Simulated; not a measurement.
# Cl6Al4Y3, r2SCAN: a self-consistent calculation at fixed positions

Program: an electronic-structure code (development build), plane waves with its own PAW datasets. The cell is a known structure type with other elements put in, then strained and with its atoms displaced. It was generated, and needn't be a real material.

## Input

Lengths are in Å, energies in eV and positions fractional. Keys for the starting density, mixing and convergence are left out.

```yaml
crystal:
  lattice:
    - [2.140345, 3.661803, 0.011859]
    - [-2.001387, 3.581575, 0.008712]
    - [-0.030833, -2.356028, 21.084446]
  atoms:
    - { symbol: Cl, position: [0.001942, 0.993429, 0.999897] }
    - { symbol: Al, position: [0.527499, 0.540512, 0.606737] }
    - { symbol: Cl, position: [0.392165, 0.39367, 0.164154] }
    - { symbol: "Y", position: [0.911121, 0.906791, 0.748478] }
    - { symbol: Cl, position: [0.22834, 0.221116, 0.657173] }
    - { symbol: Al, position: [0.452675, 0.431129, 0.343828] }
    - { symbol: Cl, position: [0.59748, 0.618775, 0.82626] }
    - { symbol: Cl, position: [0.499127, 0.49662, 0.491634] }
    - { symbol: Al, position: [0.078105, 0.070534, 0.218318] }
    - { symbol: Cl, position: [0.10978, 0.108072, 0.336338] }
    - { symbol: Al, position: [0.155572, 0.156008, 0.463279] }
    - { symbol: "Y", position: [0.31744, 0.283523, 0.91372] }
    - { symbol: "Y", position: [0.698711, 0.684515, 0.076897] }
kpoints:
  mp_grid: { grid: [5, 5, 1], shift: [0.5, 0.0, 0.5] }
magnetization:
  spin_polarized: false
scf:
  occupations: { method: fermi_dirac, width: 0.0335 }
  lower_state_search: "off"
hamiltonian:
  pseudopotentials: { kind: paw }
  xc: r2scan
basis:
  ecutwfc: 500
```

## Result

- Free energy: -20243.1369 eV per cell, -1557.1644 eV per atom (its zero depends on the PAW datasets)
- Energy extrapolated to zero smearing: -20243.1154 eV per cell
- Valence electrons: 87
- k-points at the start of the run: 13
- Spin: not polarised

Electrons near each atom are the smooth valence density's integral over a sphere (radii in Å: Cl 1.28, Al 1.40, Y 1.40). The spheres may overlap, only waves up to 11 Å⁻¹ are summed, and the values aren't ionic charges.

| Atom | Electrons |
|---|---|
| Cl 1 | 6.27 |
| Al 2 | 1.88 |
| Cl 3 | 6.27 |
| Y 4 | 8.78 |
| Cl 5 | 6.27 |
| Al 6 | 2.03 |
| Cl 7 | 6.27 |
| Cl 8 | 6.35 |
| Al 9 | 1.84 |
| Cl 10 | 6.40 |
| Al 11 | 1.95 |
| Y 12 | 8.77 |
| Y 13 | 8.78 |

Long-wave Fourier components of the smooth valence density, as its integral over the cell times exp(-iG·r), in electrons:

| h k l | d, Å | Re | Im |
|---|---|---|---|
| 0 0 1 | 21.091 | 11.9 | 6.90 |
| 0 0 2 | 10.546 | 0.42 | 0.51 |
| 0 0 3 | 7.030 | 1.08 | -8.46 |
| 0 0 4 | 5.273 | -0.78 | 0.15 |
| 0 0 5 | 4.218 | -8.13 | 3.66 |
| 1 0 0 | 3.649 | -2.78 | -5.05 |
| 1 0 -1 | 3.629 | 1.92 | 2.66 |
| 1 1 -1 | 3.613 | -1.54 | 5.92 |
| 1 1 0 | 3.598 | 1.83 | -1.39 |
| 1 0 1 | 3.564 | -1.80 | 6.27 |
| 0 1 0 | 3.530 | -1.47 | -4.74 |
| 1 1 -2 | 3.524 | -1.74 | -7.10 |
| 0 0 6 | 3.515 | 6.29 | 1.70 |
| 0 1 -1 | 3.513 | 2.96 | 1.31 |

This state isn't known to be the ground state.
